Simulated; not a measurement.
# Co2O8N2, r2SCAN: a self-consistent calculation at fixed positions

Program: an electronic-structure code (development build), plane waves with its own PAW datasets. The cell is a known structure type with other elements put in, then strained and with its atoms displaced. It was generated, and needn't be a real material.

## Input

Lengths are in Å, energies in eV and positions fractional. Keys for the starting density, mixing and convergence are left out.

```yaml
crystal:
  lattice:
    - [-3.199312, 3.205421, 2.837921]
    - [3.195643, -3.201149, 2.828887]
    - [3.198373, 3.20021, -2.833061]
  atoms:
    - { symbol: Co, position: [0.8921, 0.139232, 0.752889] }
    - { symbol: Co, position: [0.114943, 0.860846, 0.245449] }
    - { symbol: O, position: [0.644782, 0.193141, 0.421498] }
    - { symbol: O, position: [0.207138, 0.296964, 0.586252] }
    - { symbol: O, position: [0.274435, 0.208785, 0.073538] }
    - { symbol: O, position: [0.186393, 0.661239, 0.92957] }
    - { symbol: O, position: [0.365835, 0.810981, 0.568626] }
    - { symbol: O, position: [0.803702, 0.37612, 0.064788] }
    - { symbol: O, position: [0.719454, 0.794643, 0.927358] }
    - { symbol: O, position: [0.774495, 0.732443, 0.418548] }
    - { symbol: "N", position: [0.638089, 0.375584, 0.250009] }
    - { symbol: "N", position: [0.379558, 0.643591, 0.768995] }
kpoints:
  mp_grid: { grid: [4, 4, 4], shift: [0.5, 0.5, 0.5] }
magnetization:
  spin_polarized: false
scf:
  occupations: { method: cold, width: 0.0121 }
  lower_state_search: "off"
hamiltonian:
  pseudopotentials: { kind: paw }
  xc: r2scan
basis:
  ecutwfc: 500
```

## Result

- Free energy: -15555.0382 eV per cell, -1296.2532 eV per atom (its zero depends on the PAW datasets)
- Energy extrapolated to zero smearing: -15555.0381 eV per cell
- Valence electrons: 92
- k-points at the start of the run: 32
- Spin: not polarised

Electrons near each atom are the smooth valence density's integral over a sphere (radii in Å: Co 1.39, O 0.95, N 1.02). The spheres may overlap, only waves up to 11 Å⁻¹ are summed, and the values aren't ionic charges.

| Atom | Electrons |
|---|---|
| Co 1 | 16.43 |
| Co 2 | 16.47 |
| O 3 | 5.59 |
| O 4 | 5.61 |
| O 5 | 5.56 |
| O 6 | 5.60 |
| O 7 | 5.55 |
| O 8 | 5.63 |
| O 9 | 5.65 |
| O 10 | 5.56 |
| N 11 | 5.03 |
| N 12 | 5.15 |

Long-wave Fourier components of the smooth valence density, as its integral over the cell times exp(-iG·r), in electrons:

| h k l | d, Å | Re | Im |
|---|---|---|---|
| 1 -1 0 | 4.526 | -1.60 | 0.44 |
| 0 0 1 | 4.525 | 1.61 | -0.04 |
| 1 0 0 | 4.247 | 14.1 | 0.20 |
| 1 0 -1 | 4.244 | 10.9 | -1.15 |
| 0 1 -1 | 4.241 | -14.1 | 0.58 |
| 0 1 0 | 4.238 | 11.3 | 1.16 |
| 1 -1 1 | 3.203 | -37.0 | -1.71 |
| 1 -1 -1 | 3.197 | 37.3 | -2.24 |
| 1 1 -1 | 2.833 | -3.51 | -0.29 |
| 2 -1 0 | 2.558 | -4.85 | 0.77 |
| 1 0 1 | 2.556 | -0.52 | 0.13 |
| 2 -1 -1 | 2.556 | 4.70 | -1.69 |
| 0 1 -2 | 2.555 | -1.52 | 0.11 |
| 1 -2 1 | 2.554 | -3.16 | 1.80 |

This state isn't known to be the ground state.
